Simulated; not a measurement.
# LiIn5Os, PBEsol with spin-orbit coupling: a self-consistent calculation at fixed positions

Program: an electronic-structure code (development build), plane waves with its own PAW datasets. The cell is a known structure type with other elements put in, at an estimated volume. It was generated, and needn't be a real material.

## Input

Lengths are in Å, energies in eV and positions fractional. Keys for the starting density, mixing and convergence are left out.

```yaml
crystal:
  lattice:
    - [4.42022574, 0.0, 0.0]
    - [0.0, 4.42022574, 0.0]
    - [0.0, 0.0, 7.20674261]
  atoms:
    - { symbol: Li, position: [0.0, 0.0, 0.0] }
    - { symbol: In, position: [0.5, 0.5, 0.0] }
    - { symbol: In, position: [0.5, 0.0, 0.30469] }
    - { symbol: In, position: [0.0, 0.5, 0.30469] }
    - { symbol: In, position: [0.5, 0.0, 0.69531] }
    - { symbol: In, position: [0.0, 0.5, 0.69531] }
    - { symbol: Os, position: [0.0, 0.0, 0.5], spin: 2, spin_axis: [0.0, 0.0, 1.0] }
kpoints:
  mp_grid: { grid: [4, 4, 3], shift: [0.0, 0.0, 0.5] }
magnetization:
  noncollinear: true
  spin_orbit: true
scf:
  occupations: { method: cold, width: 0.1273 }
hamiltonian:
  pseudopotentials: { kind: paw_fr }
  xc: pbesol
basis:
  ecutwfc: 420
```

## Result

- Free energy: -39118.4846 eV per cell, -5588.3549 eV per atom (its zero depends on the PAW datasets)
- Energy extrapolated to zero smearing: -39118.4829 eV per cell
- Valence electrons: 84
- k-points at the start of the run: 12
- Spin: spinor wavefunctions, with every site's spin moment under 0.01 μB

Electrons near each atom are the smooth valence density's integral over a sphere (radii in Å: Li 1.40, In 1.40, Os 1.40). The spheres may overlap, only waves up to 11 Å⁻¹ are summed, and the values aren't ionic charges.

| Atom | Electrons |
|---|---|
| Li 1 | 2.58 |
| In 2 | 11.52 |
| In 3 | 11.70 |
| In 4 | 11.70 |
| In 5 | 11.70 |
| In 6 | 11.70 |
| Os 7 | 15.22 |

Long-wave Fourier components of the smooth valence density, as its integral over the cell times exp(-iG·r), in electrons:

| h k l | d, Å | Re | Im |
|---|---|---|---|
| 0 0 1 | 7.207 | -15.9 | 0.00 |
| 0 1 0 | 4.420 | 4.73 | 0.00 |
| 1 0 0 | 4.420 | 4.73 | 0.00 |
| 0 1 1 | 3.768 | -18.1 | 0.00 |
| 0 1 -1 | 3.768 | -18.1 | 0.00 |
| 1 0 1 | 3.768 | -18.1 | 0.00 |
| 1 0 -1 | 3.768 | -18.1 | 0.00 |
| 0 0 2 | 3.603 | -5.35 | 0.00 |
| 1 1 0 | 3.126 | -12.1 | 0.00 |
| 1 -1 0 | 3.126 | -12.1 | 0.00 |
| 1 1 1 | 2.868 | 10.1 | 0.00 |
| 1 1 -1 | 2.868 | 10.1 | 0.00 |
| 1 -1 1 | 2.868 | 10.1 | 0.00 |
| 1 -1 -1 | 2.868 | 10.1 | 0.00 |

This state isn't known to be the ground state.
